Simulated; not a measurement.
# Ba2Ir2Cl2, HSE06: a self-consistent calculation at fixed positions

Program: an electronic-structure code (development build), plane waves with its own PAW datasets. The cell is a known structure type with other elements put in, at an estimated volume. It was generated, and needn't be a real material.

## Input

Lengths are in Å, energies in eV and positions fractional. Keys for the starting density, mixing and convergence are left out.

```yaml
crystal:
  lattice:
    - [4.632223, 0.0, 0.0]
    - [0.0, 4.632223, 0.0]
    - [0.0, 0.0, 7.568346]
  atoms:
    - { symbol: Ba, position: [0.0, 0.5, 0.215] }
    - { symbol: Ba, position: [0.5, 0.0, 0.785] }
    - { symbol: Ir, position: [0.0, 0.0, 0.0] }
    - { symbol: Ir, position: [0.5, 0.5, 0.0] }
    - { symbol: Cl, position: [0.0, 0.5, 0.65] }
    - { symbol: Cl, position: [0.5, 0.0, 0.35] }
kpoints:
  mp_grid: { grid: [2, 2, 1], shift: [0, 0, 0] }
magnetization:
  spin_polarized: false
scf:
  occupations: { method: gaussian, width: 0.0115 }
hamiltonian:
  pseudopotentials: { kind: paw }
  xc: hse06
basis:
  ecutwfc: 420
```

## Result

The hybrid ran on the mesh above. Its free energy and density were then corrected to a 4×4×3 mesh, by adding the change that a PBE run showed between the two meshes.

- Free energy: -37943.2975 eV per cell, -6323.8829 eV per atom (its zero depends on the PAW datasets)
- Valence electrons: 68
- k-points at the start of the run: 3
- Spin: not polarised

Electrons near each atom are the smooth valence density's integral over a sphere (radii in Å: Ba 1.40, Ir 1.40, Cl 1.28). The spheres may overlap, only waves up to 11 Å⁻¹ are summed, and the values aren't ionic charges.

| Atom | Electrons |
|---|---|
| Ba 1 | 7.55 |
| Ba 2 | 7.55 |
| Ir 3 | 15.92 |
| Ir 4 | 15.92 |
| Cl 5 | 6.18 |
| Cl 6 | 6.18 |

Long-wave Fourier components of the smooth valence density, as its integral over the cell times exp(-iG·r), in electrons:

| h k l | d, Å | Re | Im |
|---|---|---|---|
| 0 0 1 | 7.568 | 27.3 | 0.00 |
| 0 1 1 | 3.951 | 0.00 | 2.25 |
| 0 1 -1 | 3.951 | 0.00 | -2.25 |
| 1 0 1 | 3.951 | 0.00 | -2.25 |
| 1 0 -1 | 3.951 | 0.00 | 2.25 |
| 0 0 2 | 3.784 | 12.6 | 0.00 |
| 1 1 0 | 3.276 | 5.85 | 0.00 |
| 1 -1 0 | 3.276 | 5.85 | 0.00 |
| 1 1 1 | 3.006 | 22.8 | 0.00 |
| 1 1 -1 | 3.006 | 22.8 | 0.00 |
| 1 -1 1 | 3.006 | 22.8 | 0.00 |
| 1 -1 -1 | 3.006 | 22.8 | 0.00 |
| 0 1 2 | 2.931 | 0.00 | 9.30 |
| 0 1 -2 | 2.931 | 0.00 | -9.30 |

This state isn't known to be the ground state.
